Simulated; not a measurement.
# InNaRb2F6, a composed functional: a self-consistent calculation at fixed positions

Program: an electronic-structure code (development build), plane waves with its own PAW datasets. The cell is a known structure type with other elements put in, at an estimated volume. It was generated, and needn't be a real material.

## Input

Lengths are in Å, energies in eV and positions fractional. Keys for the starting density, mixing and convergence are left out.

```yaml
crystal:
  lattice:
    - [0.0, 6.239831, 0.0]
    - [6.239831, 0.0, 0.0]
    - [3.119916, 3.119916, -4.421927]
  atoms:
    - { symbol: In, position: [0.0, 0.0, 0.0] }
    - { symbol: Na, position: [0.5, 0.5, 0.0] }
    - { symbol: Rb, position: [0.75, 0.25, 0.5] }
    - { symbol: Rb, position: [0.25, 0.75, 0.5] }
    - { symbol: F, position: [0.261, 0.807, 0.0] }
    - { symbol: F, position: [0.807, 0.739, 0.0] }
    - { symbol: F, position: [0.739, 0.193, 0.0] }
    - { symbol: F, position: [0.193, 0.261, 0.0] }
    - { symbol: F, position: [0.214, 0.214, 0.572] }
    - { symbol: F, position: [0.786, 0.786, 0.428] }
kpoints:
  mp_grid: { grid: [2, 2, 3], shift: [0, 0, 0] }
magnetization:
  spin_polarized: false
scf:
  occupations: { method: fermi_dirac }
hamiltonian:
  pseudopotentials: { kind: paw }
  xc: { preset: r2scan0, exx: 0.08 }
basis:
  ecutwfc: 500
```

## Result

The hybrid ran on the mesh above. Its free energy and density were then corrected to a 4×4×4 mesh, by adding the change that an r2SCAN run showed between the two meshes.

- Free energy: -18525.5520 eV per cell, -1852.5552 eV per atom (its zero depends on the PAW datasets)
- Valence electrons: 82
- k-points at the start of the run: 8
- Spin: not polarised

Electrons near each atom are the smooth valence density's integral over a sphere (radii in Å: In 1.40, Na 1.40, Rb 1.40, F 0.96). The spheres may overlap, only waves up to 11 Å⁻¹ are summed, and the values aren't ionic charges.

| Atom | Electrons |
|---|---|
| In 1 | 12.34 |
| Na 2 | 8.21 |
| Rb 3 | 7.45 |
| Rb 4 | 7.45 |
| F 5 | 6.77 |
| F 6 | 6.77 |
| F 7 | 6.77 |
| F 8 | 6.77 |
| F 9 | 6.81 |
| F 10 | 6.81 |

Long-wave Fourier components of the smooth valence density, as its integral over the cell times exp(-iG·r), in electrons:

| h k l | d, Å | Re | Im |
|---|---|---|---|
| 0 1 0 | 5.098 | 9.07 | 0.00 |
| 0 1 1 | 5.098 | 9.07 | 0.00 |
| 1 0 0 | 5.098 | 9.07 | 0.00 |
| 1 0 1 | 5.098 | 9.07 | 0.00 |
| 0 0 1 | 4.422 | 19.2 | 0.00 |
| 1 1 1 | 4.412 | 17.2 | 0.00 |
| 1 -1 0 | 4.412 | 17.2 | 0.00 |
| 1 1 0 | 3.123 | 12.5 | 0.00 |
| 1 1 2 | 3.123 | 12.5 | 0.00 |
| 1 -1 1 | 3.123 | 12.5 | 0.00 |
| 1 -1 -1 | 3.123 | 12.5 | 0.00 |
| 0 2 1 | 3.120 | 14.8 | 0.00 |
| 2 0 1 | 3.120 | 14.8 | 0.00 |
| 0 1 2 | 2.666 | -3.14 | 0.00 |

This state isn't known to be the ground state.
